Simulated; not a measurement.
# SeYb, PBE: a self-consistent calculation at fixed positions

Program: an electronic-structure code (development build), plane waves with its own PAW datasets. The cell is a known structure type with other elements put in, then strained and with its atoms displaced. It was generated, and needn't be a real material.

## Input

Lengths are in Å, energies in eV and positions fractional. Keys for the starting density, mixing and convergence are left out.

```yaml
crystal:
  lattice:
    - [0.005084, 2.867072, 2.826051]
    - [2.981751, -0.045625, 2.87676]
    - [2.82118, 2.75721, 0.114946]
  atoms:
    - { symbol: Se, position: [0.486654, 0.483333, 0.438112] }
    - { symbol: Yb, position: [0.944834, 0.020625, 0.982176] }
kpoints:
  mp_grid: { grid: [6, 5, 6], shift: [0.5, 0.5, 0.0] }
magnetization:
  spin_polarized: false
scf:
  occupations: { method: fermi_dirac }
  lower_state_search: "off"
hamiltonian:
  pseudopotentials: { kind: paw }
  xc: pbe
basis:
  ecutwfc: 420
```

## Result

- Free energy: -19267.7447 eV per cell, -9633.8723 eV per atom (its zero depends on the PAW datasets)
- Energy extrapolated to zero smearing: -19267.7176 eV per cell
- Valence electrons: 40
- k-points at the start of the run: 90
- Spin: not polarised

Electrons near each atom are the smooth valence density's integral over a sphere (radii in Å: Se 1.40, Yb 1.40). The spheres may overlap, only waves up to 11 Å⁻¹ are summed, and the values aren't ionic charges.

| Atom | Electrons |
|---|---|
| Se 1 | 15.27 |
| Yb 2 | 22.16 |

Long-wave Fourier components of the smooth valence density, as its integral over the cell times exp(-iG·r), in electrons:

| h k l | d, Å | Re | Im |
|---|---|---|---|
| 0 1 0 | 3.376 | 5.72 | -3.52 |
| 1 1 1 | 3.309 | 6.72 | -0.74 |
| 1 0 0 | 3.299 | 4.76 | 4.94 |
| 0 0 1 | 3.134 | 6.40 | -2.39 |
| 0 1 1 | 2.892 | 25.5 | 4.78 |
| 1 0 1 | 2.831 | 23.6 | 11.8 |
| 1 1 0 | 2.790 | 25.6 | 5.34 |
| 1 -1 0 | 2.081 | 19.1 | 5.53 |
| 1 2 1 | 2.070 | 18.3 | 7.51 |
| 2 1 1 | 2.013 | 15.5 | 12.3 |
| 1 1 2 | 1.969 | 15.0 | 11.3 |
| 0 1 -1 | 1.963 | 18.7 | -4.92 |
| 1 0 -1 | 1.951 | 18.5 | 0.43 |
| 0 2 1 | 1.788 | 4.71 | -5.39 |

This state isn't known to be the ground state.
